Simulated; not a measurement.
# Er3Te2Se2As, PBE: a self-consistent calculation at fixed positions

Program: an electronic-structure code (development build), plane waves with its own PAW datasets. The cell is a stack of two films. It was generated, and needn't be a real material.

## Input

Lengths are in Å, energies in eV and positions fractional. Keys for the starting density, mixing and convergence are left out.

```yaml
crystal:
  lattice:
    - [4.138115, 0.016882, 0.034543]
    - [2.054437, -3.585719, -0.069951]
    - [0.126792, 0.369679, 15.150473]
  atoms:
    - { symbol: Er, position: [0.12717, 0.82901, 0.07165] }
    - { symbol: Er, position: [0.358825, 0.154952, 0.30459] }
    - { symbol: Te, position: [0.792892, 0.508645, 0.188594] }
    - { symbol: Te, position: [0.02515, 0.862424, 0.431666] }
    - { symbol: Er, position: [0.365116, 0.200675, 0.579282] }
    - { symbol: Se, position: [0.52401, 0.020428, 0.941548] }
    - { symbol: Se, position: [0.068108, 0.808566, 0.674958] }
    - { symbol: As, position: [0.768021, 0.464934, 0.801858] }
kpoints:
  mp_grid: { grid: [5, 5, 2], shift: [0.0, 0.5, 0.0] }
magnetization:
  spin_polarized: false
scf:
  occupations: { method: fermi_dirac }
  lower_state_search: "off"
hamiltonian:
  pseudopotentials: { kind: paw }
  xc: pbe
basis:
  ecutwfc: 420
```

## Result

- Free energy: -66019.9489 eV per cell, -8252.4936 eV per atom (its zero depends on the PAW datasets)
- Energy extrapolated to zero smearing: -66019.0882 eV per cell
- Valence electrons: 145
- k-points at the start of the run: 26
- Spin: not polarised

Electrons near each atom are the smooth valence density's integral over a sphere (radii in Å: Er 1.40, Te 1.40, Se 1.40, As 1.40). The spheres may overlap, only waves up to 11 Å⁻¹ are summed, and the values aren't ionic charges.

| Atom | Electrons |
|---|---|
| Er 1 | 20.01 |
| Er 2 | 20.12 |
| Te 3 | 14.41 |
| Te 4 | 14.26 |
| Er 5 | 20.05 |
| Se 6 | 14.89 |
| Se 7 | 15.08 |
| As 8 | 13.45 |

Long-wave Fourier components of the smooth valence density, as its integral over the cell times exp(-iG·r), in electrons:

| h k l | d, Å | Re | Im |
|---|---|---|---|
| 0 0 1 | 15.136 | -2.83 | -6.72 |
| 0 0 2 | 7.568 | -1.72 | -12.7 |
| 0 0 3 | 5.045 | 12.2 | 5.72 |
| 0 0 4 | 3.784 | -8.28 | -11.7 |
| 1 0 0 | 3.597 | 4.37 | -19.8 |
| 0 1 0 | 3.591 | 23.5 | 1.70 |
| 1 1 0 | 3.574 | -12.3 | 9.83 |
| 0 1 -1 | 3.533 | -2.82 | 20.5 |
| 1 0 1 | 3.530 | -9.90 | 16.4 |
| 1 1 -1 | 3.486 | 13.8 | -22.2 |
| 1 1 1 | 3.470 | 4.27 | -10.8 |
| 1 0 -1 | 3.470 | 7.05 | 17.9 |
| 0 1 1 | 3.456 | -7.23 | 11.4 |
| 0 1 -2 | 3.307 | 14.3 | 3.46 |

This state isn't known to be the ground state.
